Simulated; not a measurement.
# K4Cl8Cr2, a composed functional: a self-consistent calculation at fixed positions

Program: an electronic-structure code (development build), plane waves with its own PAW datasets. The cell is a known structure type with other elements put in, then strained and with its atoms displaced. It was generated, and needn't be a real material.

## Input

Lengths are in Å, energies in eV and positions fractional. Keys for the starting density, mixing and convergence are left out.

```yaml
crystal:
  lattice:
    - [4.202819, 0.07159, 0.009207]
    - [0.210562, 12.025357, -0.096754]
    - [-0.303085, -0.063501, 7.414532]
  atoms:
    - { symbol: K, position: [0.531817, 0.17919, 0.396554] }
    - { symbol: K, position: [0.489503, 0.682683, 0.098763] }
    - { symbol: K, position: [0.487742, 0.819634, 0.582244] }
    - { symbol: K, position: [0.519708, 0.313519, 0.907756] }
    - { symbol: Cl, position: [0.023207, 0.200893, 0.122366] }
    - { symbol: Cl, position: [0.995665, 0.692303, 0.375622] }
    - { symbol: Cl, position: [0.973136, 0.804303, 0.88151] }
    - { symbol: Cl, position: [0.9958, 0.303836, 0.621232] }
    - { symbol: Cr, position: [0.984354, 0.998152, 0.01068] }
    - { symbol: Cr, position: [0.015641, 0.505159, 0.479935] }
    - { symbol: Cl, position: [0.465459, 0.953203, 0.247134] }
    - { symbol: Cl, position: [0.544073, 0.444737, 0.262579] }
    - { symbol: Cl, position: [0.551111, 0.042385, 0.755876] }
    - { symbol: Cl, position: [0.451453, 0.553273, 0.745804] }
kpoints:
  mp_grid: { grid: [4, 2, 3], shift: [0.5, 0.0, 0.0] }
magnetization:
  spin_polarized: false
scf:
  occupations: { method: cold, width: 0.045 }
  lower_state_search: "off"
hamiltonian:
  pseudopotentials: { kind: paw }
  xc: { exchange: r2scan, correlation: pbesol }
basis:
  ecutwfc: 500
```

## Result

- Free energy: -21667.9287 eV per cell, -1547.7092 eV per atom (its zero depends on the PAW datasets)
- Energy extrapolated to zero smearing: -21667.9287 eV per cell
- Valence electrons: 120
- k-points at the start of the run: 12
- Spin: not polarised

Electrons near each atom are the smooth valence density's integral over a sphere (radii in Å: K 1.40, Cl 1.28, Cr 1.40). The spheres may overlap, only waves up to 11 Å⁻¹ are summed, and the values aren't ionic charges.

| Atom | Electrons |
|---|---|
| K 1 | 7.88 |
| K 2 | 7.87 |
| K 3 | 7.87 |
| K 4 | 7.87 |
| Cl 5 | 6.29 |
| Cl 6 | 6.32 |
| Cl 7 | 6.28 |
| Cl 8 | 6.27 |
| Cr 9 | 12.62 |
| Cr 10 | 12.65 |
| Cl 11 | 6.24 |
| Cl 12 | 6.23 |
| Cl 13 | 6.23 |
| Cl 14 | 6.22 |

Long-wave Fourier components of the smooth valence density, as its integral over the cell times exp(-iG·r), in electrons:

| h k l | d, Å | Re | Im |
|---|---|---|---|
| 0 1 0 | 12.019 | 0.38 | 0.48 |
| 0 0 1 | 7.415 | -0.22 | -3.68 |
| 0 1 -1 | 6.356 | 21.4 | -1.44 |
| 0 1 1 | 6.266 | 20.8 | 0.04 |
| 0 2 0 | 6.009 | 5.50 | -0.36 |
| 0 2 -1 | 4.705 | 7.45 | 2.03 |
| 0 2 1 | 4.633 | -9.12 | -0.57 |
| 1 0 0 | 4.198 | -3.05 | 1.91 |
| 0 3 0 | 4.006 | 1.45 | 2.65 |
| 1 1 0 | 4.006 | 2.09 | 3.07 |
| 1 -1 0 | 3.922 | -3.64 | 2.73 |
| 1 0 -1 | 3.714 | 0.88 | 2.87 |
| 0 0 2 | 3.707 | 11.9 | 2.30 |
| 1 0 1 | 3.595 | -0.15 | 0.49 |

This state isn't known to be the ground state.
